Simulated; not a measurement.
# Tl4Na4O6, a composed functional: a self-consistent calculation at fixed positions

Program: an electronic-structure code (development build), plane waves with its own PAW datasets. The cell is a known structure type with other elements put in, at an estimated volume. It was generated, and needn't be a real material.

## Input

Lengths are in Å, energies in eV and positions fractional. Keys for the starting density, mixing and convergence are left out.

```yaml
crystal:
  lattice:
    - [6.40191, 0.0, 0.0]
    - [0.0, 6.547108, 0.0]
    - [-2.995115, 0.0, 5.741325]
  atoms:
    - { symbol: Tl, position: [0.335, 0.122, 0.073] }
    - { symbol: Tl, position: [0.665, 0.622, 0.427] }
    - { symbol: Tl, position: [0.665, 0.878, 0.927] }
    - { symbol: Tl, position: [0.335, 0.378, 0.573] }
    - { symbol: Na, position: [0.152, 0.846, 0.411] }
    - { symbol: Na, position: [0.848, 0.346, 0.089] }
    - { symbol: Na, position: [0.848, 0.154, 0.589] }
    - { symbol: Na, position: [0.152, 0.654, 0.911] }
    - { symbol: O, position: [0.372, 0.425, 0.247] }
    - { symbol: O, position: [0.628, 0.925, 0.253] }
    - { symbol: O, position: [0.628, 0.575, 0.753] }
    - { symbol: O, position: [0.372, 0.075, 0.747] }
    - { symbol: O, position: [0.0, 0.0, 0.0] }
    - { symbol: O, position: [0.0, 0.5, 0.5] }
kpoints:
  mp_grid: { grid: [3, 3, 3], shift: [0.5, 0.0, 0.5] }
magnetization:
  spin_polarized: false
scf:
  occupations: { method: fermi_dirac }
  lower_state_search: "off"
hamiltonian:
  pseudopotentials: { kind: paw }
  xc:
    exchange: { pbe: { weight: 1.0, kappa: 0.501, mu: 0.1848 } }
    correlation: lyp
basis:
  ecutwfc: 420
```

## Result

- Free energy: -54738.9678 eV per cell, -3909.9263 eV per atom (its zero depends on the PAW datasets)
- Energy extrapolated to zero smearing: -54738.9493 eV per cell
- Valence electrons: 124
- k-points at the start of the run: 10
- Spin: not polarised

Electrons near each atom are the smooth valence density's integral over a sphere (radii in Å: Tl 1.40, Na 1.40, O 0.95). The spheres may overlap, only waves up to 11 Å⁻¹ are summed, and the values aren't ionic charges.

| Atom | Electrons |
|---|---|
| Tl 1 | 11.51 |
| Tl 2 | 11.51 |
| Tl 3 | 11.51 |
| Tl 4 | 11.51 |
| Na 5 | 8.26 |
| Na 6 | 8.26 |
| Na 7 | 8.26 |
| Na 8 | 8.26 |
| O 9 | 5.61 |
| O 10 | 5.61 |
| O 11 | 5.61 |
| O 12 | 5.61 |
| O 13 | 5.60 |
| O 14 | 5.60 |

Long-wave Fourier components of the smooth valence density, as its integral over the cell times exp(-iG·r), in electrons:

| h k l | d, Å | Re | Im |
|---|---|---|---|
| 1 0 0 | 5.676 | -7.35 | 0.00 |
| 0 1 1 | 4.317 | 19.8 | 0.00 |
| 0 1 -1 | 4.317 | 19.8 | 0.00 |
| 1 1 0 | 4.289 | -8.98 | 0.00 |
| 1 -1 0 | 4.289 | 8.98 | 0.00 |
| 1 1 -1 | 4.214 | -5.62 | 0.00 |
| 1 -1 -1 | 4.214 | -5.62 | 0.00 |
| 0 2 0 | 3.274 | 12.1 | 0.00 |
| 1 0 -2 | 3.234 | 21.1 | 0.00 |
| 1 1 1 | 2.974 | -9.51 | 0.00 |
| 1 -1 1 | 2.974 | -9.51 | 0.00 |
| 1 1 -2 | 2.900 | 7.36 | 0.00 |
| 1 -1 -2 | 2.900 | -7.36 | 0.00 |
| 2 1 -1 | 2.874 | 20.5 | 0.00 |

This state isn't known to be the ground state.
